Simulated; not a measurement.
# ThCo5, PBE with spin-orbit coupling: a self-consistent calculation at fixed positions

Program: an electronic-structure code (development build), plane waves with its own PAW datasets. The cell is a known structure type with other elements put in, at an estimated volume. It was generated, and needn't be a real material.

## Input

Lengths are in Å, energies in eV and positions fractional. Keys for the starting density, mixing and convergence are left out.

```yaml
crystal:
  lattice:
    - [5.084068, 0.0, 0.0]
    - [-2.542034, 4.402933, 0.0]
    - [0.0, 0.0, 4.029037]
  atoms:
    - { symbol: Th, position: [0.0, 0.0, 0.0] }
    - { symbol: Co, position: [0.3333, 0.6667, 0.0] }
    - { symbol: Co, position: [0.6666, 0.3333, 0.0] }
    - { symbol: Co, position: [0.5, 0.0, 0.5] }
    - { symbol: Co, position: [0.5, 0.5, 0.5] }
    - { symbol: Co, position: [0.0, 0.5, 0.5] }
kpoints:
  mp_grid: { grid: [4, 4, 5], shift: [0.0, 0.0, 0.0] }
magnetization:
  noncollinear: true
  spin_orbit: true
scf:
  occupations: { method: gaussian, width: 0.0204 }
hamiltonian:
  pseudopotentials: { kind: paw_fr }
  xc: pbe
basis:
  ecutwfc: 420
```

## Result

- Free energy: -38939.0650 eV per cell, -6489.8442 eV per atom (its zero depends on the PAW datasets)
- Energy extrapolated to zero smearing: -38939.0622 eV per cell
- Valence electrons: 97
- k-points at the start of the run: 21
- Spin: spinor wavefunctions, with every site's spin moment under 0.01 μB

Electrons near each atom are the smooth valence density's integral over a sphere (radii in Å: Th 1.40, Co 1.39). The spheres may overlap, only waves up to 11 Å⁻¹ are summed, and the values aren't ionic charges.

| Atom | Electrons |
|---|---|
| Th 1 | 8.61 |
| Co 2 | 16.84 |
| Co 3 | 16.84 |
| Co 4 | 16.83 |
| Co 5 | 16.83 |
| Co 6 | 16.83 |

Long-wave Fourier components of the smooth valence density, as its integral over the cell times exp(-iG·r), in electrons:

| h k l | d, Å | Re | Im |
|---|---|---|---|
| 0 1 0 | 4.403 | -22.4 | 0.00 |
| 1 0 0 | 4.403 | -22.4 | 0.00 |
| 1 -1 0 | 4.403 | -22.4 | 0.00 |
| 0 0 1 | 4.029 | -8.00 | 0.00 |
| 0 1 1 | 2.972 | 3.74 | 0.00 |
| 0 1 -1 | 2.972 | 3.74 | 0.00 |
| 1 0 1 | 2.972 | 3.74 | 0.00 |
| 1 0 -1 | 2.972 | 3.74 | 0.00 |
| 1 -1 1 | 2.972 | 3.74 | 0.00 |
| 1 -1 -1 | 2.972 | 3.74 | 0.00 |
| 1 1 0 | 2.542 | 13.9 | 0.01 |
| 1 -2 0 | 2.542 | 13.9 | 0.01 |
| 2 -1 0 | 2.542 | 13.9 | 0.01 |
| 0 2 0 | 2.201 | 22.2 | 0.00 |

A later search on this cell and these settings reached a state 109 meV per atom lower, so the state above isn't the ground state.
